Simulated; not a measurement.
# Y3Cl9, a composed functional: a self-consistent calculation at fixed positions

Program: an electronic-structure code (development build), plane waves with its own PAW datasets. The cell is a known structure type with other elements put in, at an estimated volume. It was generated, and needn't be a real material.

## Input

Lengths are in Å, energies in eV and positions fractional. Keys for the starting density, mixing and convergence are left out.

```yaml
crystal:
  lattice:
    - [6.877635, 0.0, 0.0]
    - [0.0, 6.877635, 0.0]
    - [0.0, 0.0, 6.877635]
  atoms:
    - { symbol: "Y", position: [0.5, 0.5, 0.0] }
    - { symbol: "Y", position: [0.0, 0.5, 0.5] }
    - { symbol: "Y", position: [0.5, 0.0, 0.5] }
    - { symbol: Cl, position: [0.5, 0.5, 0.5] }
    - { symbol: Cl, position: [0.25, 0.25, 0.25] }
    - { symbol: Cl, position: [0.75, 0.25, 0.25] }
    - { symbol: Cl, position: [0.75, 0.75, 0.25] }
    - { symbol: Cl, position: [0.25, 0.75, 0.25] }
    - { symbol: Cl, position: [0.25, 0.75, 0.75] }
    - { symbol: Cl, position: [0.75, 0.75, 0.75] }
    - { symbol: Cl, position: [0.75, 0.25, 0.75] }
    - { symbol: Cl, position: [0.25, 0.25, 0.75] }
kpoints:
  mp_grid: { grid: [3, 3, 3], shift: [0.5, 0.5, 0.5] }
magnetization:
  spin_polarized: false
scf:
  occupations: { method: fermi_dirac }
  lower_state_search: "off"
hamiltonian:
  pseudopotentials: { kind: paw }
  xc: { exchange: rpbe, correlation: pbe }
basis:
  ecutwfc: 420
```

## Result

- Free energy: -21337.8199 eV per cell, -1778.1517 eV per atom (its zero depends on the PAW datasets)
- Energy extrapolated to zero smearing: -21337.8198 eV per cell
- Valence electrons: 96
- k-points at the start of the run: 4
- Spin: not polarised

Electrons near each atom are the smooth valence density's integral over a sphere (radii in Å: Y 1.40, Cl 1.28). The spheres may overlap, only waves up to 11 Å⁻¹ are summed, and the values aren't ionic charges.

| Atom | Electrons |
|---|---|
| Y 1 | 8.48 |
| Y 2 | 8.48 |
| Y 3 | 8.48 |
| Cl 4 | 6.29 |
| Cl 5 | 6.23 |
| Cl 6 | 6.23 |
| Cl 7 | 6.23 |
| Cl 8 | 6.23 |
| Cl 9 | 6.23 |
| Cl 10 | 6.23 |
| Cl 11 | 6.23 |
| Cl 12 | 6.23 |

Long-wave Fourier components of the smooth valence density, as its integral over the cell times exp(-iG·r), in electrons:

| h k l | d, Å | Re | Im |
|---|---|---|---|
| 0 0 1 | 6.878 | -15.1 | 0.00 |
| 0 1 0 | 6.878 | -15.1 | 0.00 |
| 1 0 0 | 6.878 | -15.1 | 0.00 |
| 0 1 1 | 4.863 | -1.79 | 0.00 |
| 0 1 -1 | 4.863 | -1.79 | 0.00 |
| 1 0 1 | 4.863 | -1.79 | 0.00 |
| 1 0 -1 | 4.863 | -1.79 | 0.00 |
| 1 1 0 | 4.863 | -1.79 | 0.00 |
| 1 -1 0 | 4.863 | -1.79 | 0.00 |
| 1 1 1 | 3.971 | 15.1 | 0.00 |
| 1 1 -1 | 3.971 | 15.1 | 0.00 |
| 1 -1 1 | 3.971 | 15.1 | 0.00 |
| 1 -1 -1 | 3.971 | 15.1 | 0.00 |
| 0 0 2 | 3.439 | -11.7 | 0.00 |

This state isn't known to be the ground state.
